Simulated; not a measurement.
# Mg2Ti2F6, PBE: a self-consistent calculation at fixed positions

Program: an electronic-structure code (development build), plane waves with its own PAW datasets. The cell is a known structure type with other elements put in, then strained and with its atoms displaced. It was generated, and needn't be a real material.

## Input

Lengths are in Å, energies in eV and positions fractional. Keys for the starting density, mixing and convergence are left out.

```yaml
crystal:
  lattice:
    - [5.234971, 0.068468, -0.01085]
    - [-2.558191, 4.474344, 0.097541]
    - [-2.607665, 1.566118, 4.821531]
  atoms:
    - { symbol: Mg, position: [0.365247, 0.645005, 0.070885] }
    - { symbol: Mg, position: [0.646631, 0.361427, 0.941833] }
    - { symbol: Ti, position: [0.146868, 0.859679, 0.42951] }
    - { symbol: Ti, position: [0.856082, 0.142576, 0.56425] }
    - { symbol: F, position: [0.557404, 0.776071, 0.739501] }
    - { symbol: F, position: [0.227718, 0.053937, 0.739186] }
    - { symbol: F, position: [0.945331, 0.435023, 0.734199] }
    - { symbol: F, position: [0.439075, 0.222276, 0.264831] }
    - { symbol: F, position: [0.773777, 0.952255, 0.25734] }
    - { symbol: F, position: [0.04874, 0.559368, 0.264512] }
kpoints:
  mp_grid: { grid: [4, 4, 4], shift: [0.0, 0.5, 0.5] }
magnetization:
  spin_polarized: false
scf:
  occupations: { method: fermi_dirac }
  lower_state_search: "off"
hamiltonian:
  pseudopotentials: { kind: paw }
  xc: pbe
basis:
  ecutwfc: 420
```

## Result

- Free energy: -13700.2822 eV per cell, -1370.0282 eV per atom (its zero depends on the PAW datasets)
- Energy extrapolated to zero smearing: -13700.1122 eV per cell
- Valence electrons: 86
- k-points at the start of the run: 32
- Spin: not polarised

Electrons near each atom are the smooth valence density's integral over a sphere (radii in Å: Mg 1.40, Ti 1.40, F 0.96). The spheres may overlap, only waves up to 11 Å⁻¹ are summed, and the values aren't ionic charges.

| Atom | Electrons |
|---|---|
| Mg 1 | 9.21 |
| Mg 2 | 9.22 |
| Ti 3 | 11.78 |
| Ti 4 | 11.76 |
| F 5 | 6.80 |
| F 6 | 6.79 |
| F 7 | 6.78 |
| F 8 | 6.81 |
| F 9 | 6.79 |
| F 10 | 6.79 |

Long-wave Fourier components of the smooth valence density, as its integral over the cell times exp(-iG·r), in electrons:

| h k l | d, Å | Re | Im |
|---|---|---|---|
| 0 0 1 | 4.782 | -5.06 | -0.95 |
| 1 0 0 | 4.382 | 3.07 | 0.36 |
| 1 -1 -1 | 4.302 | 4.40 | -0.28 |
| 0 1 0 | 4.248 | 3.77 | -0.28 |
| 0 1 1 | 3.887 | -11.9 | 0.39 |
| 1 0 -1 | 3.831 | -12.3 | 0.44 |
| 1 -1 0 | 3.755 | -11.1 | 0.15 |
| 1 0 1 | 2.846 | -21.7 | 0.80 |
| 1 -1 -2 | 2.833 | -21.2 | -0.38 |
| 0 1 -1 | 2.752 | -21.1 | 0.36 |
| 1 1 0 | 2.635 | 12.2 | -1.32 |
| 2 -1 -1 | 2.617 | 11.7 | -0.86 |
| 1 -2 -1 | 2.576 | 12.5 | 0.28 |
| 0 1 2 | 2.466 | -1.81 | -0.04 |

This state isn't known to be the ground state.
